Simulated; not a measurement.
# CaAl4, PBE: a self-consistent calculation at fixed positions

Program: an electronic-structure code (development build), plane waves with its own PAW datasets. The cell is a crystal's, with a point defect. It was generated, and needn't be a real material.

## Input

Lengths are in Å, energies in eV and positions fractional. Keys for the starting density, mixing and convergence are left out.

```yaml
crystal:
  lattice:
    - [-0.070642, 4.031436, 4.059428]
    - [4.007546, -0.091489, 4.080275]
    - [3.934951, 3.979688, -0.018894]
  atoms:
    - { symbol: Ca, position: [0.884053, 0.866242, 0.881636] }
    - { symbol: Al, position: [0.493231, 0.495916, 0.502474] }
    - { symbol: Al, position: [0.004, 0.49004, 0.508323] }
    - { symbol: Al, position: [0.48981, 0.489729, 0.00978] }
    - { symbol: Al, position: [0.493306, 0.016258, 0.51994] }
kpoints:
  mp_grid: { grid: [4, 4, 4], shift: [0.5, 0.5, 0.0] }
magnetization:
  spin_polarized: false
scf:
  occupations: { method: fermi_dirac }
  lower_state_search: "off"
hamiltonian:
  pseudopotentials: { kind: paw }
  xc: pbe
basis:
  ecutwfc: 420
```

## Result

- Free energy: -3966.5838 eV per cell, -793.3168 eV per atom (its zero depends on the PAW datasets)
- Energy extrapolated to zero smearing: -3966.5405 eV per cell
- Valence electrons: 22
- k-points at the start of the run: 32
- Spin: not polarised

Electrons near each atom are the smooth valence density's integral over a sphere (radii in Å: Ca 1.40, Al 1.40). The spheres may overlap, only waves up to 11 Å⁻¹ are summed, and the values aren't ionic charges.

| Atom | Electrons |
|---|---|
| Ca 1 | 8.40 |
| Al 2 | 1.95 |
| Al 3 | 1.93 |
| Al 4 | 1.93 |
| Al 5 | 1.92 |

Long-wave Fourier components of the smooth valence density, as the integral over the cell of the density times exp(-iG·r), in electrons:

| h k l | d, Å | Re | Im |
|---|---|---|---|
| 0 1 0 | 4.742 | 1.89 | 5.16 |
| 1 0 0 | 4.710 | 2.51 | 4.67 |
| 0 0 1 | 4.629 | 2.46 | 5.19 |
| 1 1 1 | 4.601 | -2.05 | 5.13 |
| 1 1 0 | 4.079 | -0.01 | 7.16 |
| 1 0 1 | 4.049 | 0.68 | 6.82 |
| 0 1 1 | 4.005 | -0.07 | 7.08 |
| 1 -1 0 | 2.899 | 5.44 | -0.63 |
| 0 1 -1 | 2.888 | 5.43 | 0.55 |
| 2 1 1 | 2.860 | -5.36 | 0.57 |
| 1 2 1 | 2.858 | -5.46 | -0.20 |
| 1 0 -1 | 2.857 | 5.42 | -0.04 |
| 1 1 2 | 2.798 | -5.29 | 0.60 |
| 1 -1 1 | 2.472 | 3.91 | 2.73 |

This state isn't known to be the ground state.
